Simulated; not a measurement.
# Nb4Ir4Ge4, LDA: a self-consistent calculation at fixed positions

Program: an electronic-structure code (development build), plane waves with its own PAW datasets. The cell is strained, with displaced atoms. It was generated, and needn't be a real material.

## Input

Lengths are in Å, energies in eV and positions fractional. Keys for the starting density, mixing and convergence are left out.

```yaml
crystal:
  lattice:
    - [6.71146, -0.148613, -0.114153]
    - [-0.08961, 4.046324, -0.174839]
    - [-0.131065, -0.332918, 7.057608]
  atoms:
    - { symbol: Nb, position: [0.962945, 0.260905, 0.66597] }
    - { symbol: Nb, position: [0.534134, 0.745381, 0.168734] }
    - { symbol: Nb, position: [0.451651, 0.232304, 0.84661] }
    - { symbol: Nb, position: [0.029853, 0.739927, 0.341182] }
    - { symbol: Ir, position: [0.354793, 0.228763, 0.439232] }
    - { symbol: Ir, position: [0.153684, 0.741947, 0.949263] }
    - { symbol: Ir, position: [0.859761, 0.240245, 0.056755] }
    - { symbol: Ir, position: [0.625231, 0.762948, 0.553572] }
    - { symbol: Ge, position: [0.726581, 0.220065, 0.346595] }
    - { symbol: Ge, position: [0.776019, 0.751637, 0.889061] }
    - { symbol: Ge, position: [0.23547, 0.274812, 0.113145] }
    - { symbol: Ge, position: [0.249888, 0.702763, 0.642467] }
kpoints:
  mp_grid: { grid: [3, 5, 3], shift: [0.0, 0.0, 0.5] }
magnetization:
  spin_polarized: false
scf:
  occupations: { method: fermi_dirac }
  lower_state_search: "off"
hamiltonian:
  pseudopotentials: { kind: paw }
  xc: lda
basis:
  ecutwfc: 420
```

## Result

- Free energy: -81290.2289 eV per cell, -6774.1857 eV per atom (its zero depends on the PAW datasets)
- Energy extrapolated to zero smearing: -81290.0928 eV per cell
- Valence electrons: 176
- k-points at the start of the run: 23
- Spin: not polarised

Electrons near each atom are the smooth valence density's integral over a sphere (radii in Å: Nb 1.40, Ir 1.40, Ge 1.40). The spheres may overlap, only waves up to 11 Å⁻¹ are summed, and the values aren't ionic charges.

| Atom | Electrons |
|---|---|
| Nb 1 | 11.26 |
| Nb 2 | 11.44 |
| Nb 3 | 11.33 |
| Nb 4 | 11.24 |
| Ir 5 | 16.16 |
| Ir 6 | 16.40 |
| Ir 7 | 16.41 |
| Ir 8 | 16.10 |
| Ge 9 | 13.73 |
| Ge 10 | 13.68 |
| Ge 11 | 13.88 |
| Ge 12 | 13.76 |

Long-wave Fourier components of the smooth valence density, as the integral over the cell of the density times exp(-iG·r), in electrons:

| h k l | d, Å | Re | Im |
|---|---|---|---|
| 0 0 1 | 7.033 | 4.59 | -2.18 |
| 1 0 0 | 6.703 | -0.10 | -2.77 |
| 1 0 -1 | 4.948 | 11.2 | -2.11 |
| 1 0 1 | 4.761 | 19.8 | 2.16 |
| 0 1 0 | 4.030 | -0.42 | -0.03 |
| 0 1 -1 | 3.643 | 17.0 | 1.49 |
| 1 -1 0 | 3.528 | -3.53 | 6.68 |
| 0 0 2 | 3.517 | 18.5 | 0.63 |
| 1 1 0 | 3.385 | -3.49 | 7.07 |
| 0 1 1 | 3.367 | -20.1 | -3.87 |
| 2 0 0 | 3.351 | -21.9 | 0.40 |
| 1 -1 1 | 3.232 | 0.79 | -1.45 |
| 1 1 -1 | 3.171 | 1.81 | 0.62 |
| 1 0 -2 | 3.165 | 11.8 | -0.93 |

This state isn't known to be the ground state.
